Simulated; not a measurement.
# NC2OH4F3, a composed functional: a self-consistent calculation at fixed positions

Program: an electronic-structure code (development build), plane waves with its own PAW datasets. The system is an isolated atom, molecule or cluster in a periodic box.

## Input

Lengths are in Å, energies in eV and positions fractional. Keys for the starting density, mixing and convergence are left out.

```yaml
crystal:
  lattice:
    - [13.399144, 0.0, 0.0]
    - [0.0, 12.008759, 0.0]
    - [0.0, 0.0, 11.894972]
  atoms:
    - { symbol: "N", position: [0.348803359, 0.437156067, 0.478720144] }
    - { symbol: C, position: [0.403346131, 0.537456933, 0.480134779] }
    - { symbol: C, position: [0.508600703, 0.50386354, 0.498790106] }
    - { symbol: O, position: [0.571681484, 0.610811895, 0.498627094] }
    - { symbol: H, position: [0.36078921, 0.403940625, 0.556676418] }
    - { symbol: H, position: [0.375261003, 0.389188105, 0.414198559] }
    - { symbol: H, position: [0.400076378, 0.57906556, 0.392911084] }
    - { symbol: H, position: [0.383430175, 0.602677947, 0.538778903] }
    - { symbol: F, position: [0.551698609, 0.449223087, 0.421981633] }
    - { symbol: F, position: [0.519719248, 0.463796757, 0.607088916] }
    - { symbol: F, position: [0.651196641, 0.585532877, 0.515282967] }
kpoints:
  mp_grid: { grid: [1, 1, 1], shift: [0.0, 0.0, 0.0] }
magnetization:
  spin_polarized: false
scf:
  occupations: { method: fermi_dirac, width: 0.033 }
  lower_state_search: "off"
hamiltonian:
  pseudopotentials: { kind: paw }
  xc: { exchange: r2scan, correlation: pbesol }
basis:
  ecutwfc: 500
```

## Result

- Free energy: -3950.9968 eV per cell, -359.1815 eV per atom (its zero depends on the PAW datasets)
- Energy extrapolated to zero smearing: -3950.9968 eV per cell
- Valence electrons: 44
- k-points at the start of the run: 1
- Spin: not polarised

Electrons near each atom are the smooth valence density's integral over a sphere (radii in Å: N 1.02, C 1.06, O 0.95, H 0.66, F 0.96). The spheres may overlap, only waves up to 11 Å⁻¹ are summed, and the values aren't ionic charges.

| Atom | Electrons |
|---|---|
| N 1 | 5.57 |
| C 2 | 4.90 |
| C 3 | 5.59 |
| O 4 | 6.68 |
| H 5 | 0.97 |
| H 6 | 0.96 |
| H 7 | 0.82 |
| H 8 | 0.89 |
| F 9 | 6.99 |
| F 10 | 6.86 |
| F 11 | 7.47 |

Long-wave Fourier components of the smooth valence density, as its integral over the cell times exp(-iG·r), in electrons:

| h k l | d, Å | Re | Im |
|---|---|---|---|
| 1 0 0 | 13.399 | -35.3 | 2.71 |
| 0 1 0 | 12.009 | -38.9 | 2.63 |
| 0 0 1 | 11.895 | -40.1 | 0.01 |
| 1 1 0 | 8.943 | 26.7 | -3.67 |
| 1 -1 0 | 8.943 | 36.2 | -0.35 |
| 1 0 1 | 8.896 | 30.8 | -2.89 |
| 1 0 -1 | 8.896 | 33.0 | -2.19 |
| 0 1 1 | 8.451 | 34.9 | -3.26 |
| 0 1 -1 | 8.451 | 35.8 | -3.00 |
| 1 1 1 | 7.148 | -22.4 | 4.12 |
| 1 1 -1 | 7.148 | -24.6 | 3.84 |
| 1 -1 1 | 7.148 | -32.2 | 0.45 |
| 1 -1 -1 | 7.148 | -33.8 | -1.07 |
| 2 0 0 | 6.700 | 16.4 | -5.70 |

This state isn't known to be the ground state.
